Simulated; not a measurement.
# B2La2Rh2Ni2, PBE: a self-consistent calculation at fixed positions

Program: an electronic-structure code (development build), plane waves with its own PAW datasets. The cell is a known structure type with other elements put in, at an estimated volume. It was generated, and needn't be a real material.

## Input

Lengths are in Å, energies in eV and positions fractional. Keys for the starting density, mixing and convergence are left out.

```yaml
crystal:
  lattice:
    - [3.810254, 0.0, 0.0]
    - [0.0, 3.810254, 0.0]
    - [0.0, 0.0, 7.80438]
  atoms:
    - { symbol: B, position: [0.75, 0.75, 0.44] }
    - { symbol: B, position: [0.25, 0.25, 0.56] }
    - { symbol: La, position: [0.25, 0.25, 0.17] }
    - { symbol: La, position: [0.75, 0.75, 0.83] }
    - { symbol: Rh, position: [0.75, 0.75, 0.18] }
    - { symbol: Rh, position: [0.25, 0.25, 0.82] }
    - { symbol: Ni, position: [0.75, 0.25, 0.5] }
    - { symbol: Ni, position: [0.25, 0.75, 0.5] }
kpoints:
  mp_grid: { grid: [5, 5, 3], shift: [0.0, 0.0, 0.5] }
magnetization:
  spin_polarized: false
scf:
  occupations: { method: fermi_dirac }
  lower_state_search: "off"
hamiltonian:
  pseudopotentials: { kind: paw }
  xc: pbe
basis:
  ecutwfc: 420
```

## Result

- Free energy: -37298.5680 eV per cell, -4662.3210 eV per atom (its zero depends on the PAW datasets)
- Energy extrapolated to zero smearing: -37298.4881 eV per cell
- Valence electrons: 98
- k-points at the start of the run: 12
- Spin: not polarised

Electrons near each atom are the smooth valence density's integral over a sphere (radii in Å: B 1.15, La 1.40, Rh 1.40, Ni 1.38). The spheres may overlap, only waves up to 11 Å⁻¹ are summed, and the values aren't ionic charges.

| Atom | Electrons |
|---|---|
| B 1 | 3.28 |
| B 2 | 3.28 |
| La 3 | 8.63 |
| La 4 | 8.63 |
| Rh 5 | 16.80 |
| Rh 6 | 16.80 |
| Ni 7 | 18.45 |
| Ni 8 | 18.45 |

Long-wave Fourier components of the smooth valence density, as its integral over the cell times exp(-iG·r), in electrons:

| h k l | d, Å | Re | Im |
|---|---|---|---|
| 0 0 1 | 7.804 | -16.9 | 0.00 |
| 0 0 2 | 3.902 | 10.3 | 0.00 |
| 0 1 1 | 3.424 | 14.0 | 0.00 |
| 0 1 -1 | 3.424 | -14.0 | 0.00 |
| 1 0 1 | 3.424 | 14.0 | 0.00 |
| 1 0 -1 | 3.424 | -14.0 | 0.00 |
| 0 1 2 | 2.726 | 7.93 | 0.00 |
| 0 1 -2 | 2.726 | -7.93 | 0.00 |
| 1 0 2 | 2.726 | 7.93 | 0.00 |
| 1 0 -2 | 2.726 | -7.93 | 0.00 |
| 1 1 0 | 2.694 | -2.60 | 0.00 |
| 1 -1 0 | 2.694 | 2.60 | 0.00 |
| 0 0 3 | 2.602 | -50.6 | 0.00 |
| 1 1 1 | 2.547 | -33.6 | 0.00 |

This state isn't known to be the ground state.
